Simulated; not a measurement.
# CrNaS2, PBE: a self-consistent calculation at fixed positions

Program: an electronic-structure code (development build), plane waves with its own PAW datasets. The cell is strained, with displaced atoms. It was generated, and needn't be a real material.

## Input

Lengths are in Å, energies in eV and positions fractional. Keys for the starting density, mixing and convergence are left out.

```yaml
crystal:
  lattice:
    - [0.01865, -1.758292, 3.008907]
    - [0.895303, -3.334071, -0.024617]
    - [6.622058, -0.039518, 0.018486]
  atoms:
    - { symbol: Cr, position: [0.002771, 0.984794, 0.002639] }
    - { symbol: Na, position: [0.489964, 0.020088, 0.490621] }
    - { symbol: S, position: [0.264455, 0.468873, 0.787536] }
    - { symbol: S, position: [0.722305, 0.52538, 0.201763] }
kpoints:
  mp_grid: { grid: [6, 6, 3], shift: [0.0, 0.0, 0.0] }
magnetization:
  spin_polarized: false
scf:
  occupations: { method: fermi_dirac }
  lower_state_search: "off"
hamiltonian:
  pseudopotentials: { kind: paw }
  xc: pbe
basis:
  ecutwfc: 420
```

## Result

- Free energy: -6670.8883 eV per cell, -1667.7221 eV per atom (its zero depends on the PAW datasets)
- Energy extrapolated to zero smearing: -6670.7910 eV per cell
- Valence electrons: 35
- k-points at the start of the run: 56
- Spin: not polarised

Electrons near each atom are the smooth valence density's integral over a sphere (radii in Å: Cr 1.40, Na 1.40, S 1.32). The spheres may overlap, only waves up to 11 Å⁻¹ are summed, and the values aren't ionic charges.

| Atom | Electrons |
|---|---|
| Cr 1 | 13.49 |
| Na 2 | 8.41 |
| S 3 | 5.42 |
| S 4 | 5.49 |

Long-wave Fourier components of the smooth valence density, as the integral over the cell of the density times exp(-iG·r), in electrons:

| h k l | d, Å | Re | Im |
|---|---|---|---|
| 0 0 1 | 6.324 | 7.07 | -0.59 |
| 0 0 2 | 3.162 | 11.4 | 0.14 |
| 1 0 0 | 3.023 | 2.04 | -0.61 |
| 0 1 1 | 2.982 | 2.21 | 1.17 |
| 1 1 0 | 2.944 | 2.42 | 1.13 |
| 1 0 -1 | 2.888 | 10.7 | -0.02 |
| 0 1 0 | 2.888 | 10.7 | -0.04 |
| 1 1 1 | 2.858 | 10.8 | 0.08 |
| 1 0 1 | 2.591 | 18.2 | 0.74 |
| 0 1 2 | 2.540 | 17.9 | 0.76 |
| 1 1 -1 | 2.513 | 17.7 | 0.12 |
| 0 1 -1 | 2.374 | 0.58 | 2.00 |
| 1 1 2 | 2.361 | 0.42 | -0.15 |
| 1 0 -2 | 2.354 | 0.65 | 0.47 |

This state isn't known to be the ground state. Spin polarisation was switched off, and a magnetic state may lie much lower.
